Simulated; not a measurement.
# Al2H6, r2SCAN: a self-consistent calculation at fixed positions

Program: an electronic-structure code (development build), plane waves with its own PAW datasets. The cell is strained, with displaced atoms. It was generated, and needn't be a real material.

## Input

Lengths are in Å, energies in eV and positions fractional. Keys for the starting density, mixing and convergence are left out.

```yaml
crystal:
  lattice:
    - [2.203676, 3.884297, 0.033884]
    - [-2.239537, 3.905001, -0.003224]
    - [0.044768, -2.580779, 3.82212]
  atoms:
    - { symbol: Al, position: [0.989357, 0.004522, 0.002951] }
    - { symbol: Al, position: [0.496205, 0.500669, 0.493067] }
    - { symbol: H, position: [0.879336, 0.619862, 0.747298] }
    - { symbol: H, position: [0.254354, 0.870403, 0.750104] }
    - { symbol: H, position: [0.624109, 0.242514, 0.745] }
    - { symbol: H, position: [0.115709, 0.376147, 0.24892] }
    - { symbol: H, position: [0.753558, 0.118158, 0.245545] }
    - { symbol: H, position: [0.380742, 0.751855, 0.251849] }
kpoints:
  mp_grid: { grid: [5, 5, 5], shift: [0.5, 0.0, 0.5] }
magnetization:
  spin_polarized: false
scf:
  occupations: { method: fermi_dirac }
  lower_state_search: "off"
hamiltonian:
  pseudopotentials: { kind: paw }
  xc: r2scan
basis:
  ecutwfc: 500
```

## Result

- Free energy: -1176.9838 eV per cell, -147.1230 eV per atom (its zero depends on the PAW datasets)
- Energy extrapolated to zero smearing: -1176.9838 eV per cell
- Valence electrons: 12
- k-points at the start of the run: 63
- Spin: not polarised

Electrons near each atom are the smooth valence density's integral over a sphere (radii in Å: Al 1.40, H 0.66). The spheres may overlap, only waves up to 11 Å⁻¹ are summed, and the values aren't ionic charges.

| Atom | Electrons |
|---|---|
| Al 1 | 2.52 |
| Al 2 | 2.46 |
| H 3 | 0.75 |
| H 4 | 0.76 |
| H 5 | 0.75 |
| H 6 | 0.75 |
| H 7 | 0.78 |
| H 8 | 0.75 |

Long-wave Fourier components of the smooth valence density, as its integral over the cell times exp(-iG·r), in electrons:

| h k l | d, Å | Re | Im |
|---|---|---|---|
| 0 0 1 | 3.832 | -0.02 | -0.04 |
| 1 1 -1 | 3.679 | 0.09 | 0.07 |
| 1 0 0 | 3.666 | 0.02 | 0.08 |
| 0 1 0 | 3.660 | 0.04 | 0.02 |
| 1 1 0 | 3.236 | 1.79 | 0.00 |
| 0 1 -1 | 3.229 | 1.83 | -0.03 |
| 1 0 -1 | 3.168 | 1.70 | 0.09 |
| 1 0 1 | 2.322 | -0.45 | -0.02 |
| 1 1 -2 | 2.304 | -0.57 | 0.04 |
| 0 1 1 | 2.296 | -0.53 | -0.06 |
| 1 2 -1 | 2.251 | -1.68 | -0.04 |
| 2 1 -1 | 2.232 | -1.73 | 0.00 |
| 1 -1 0 | 2.221 | -1.80 | 0.11 |
| 1 1 1 | 1.987 | -0.05 | 0.01 |

This state isn't known to be the ground state.
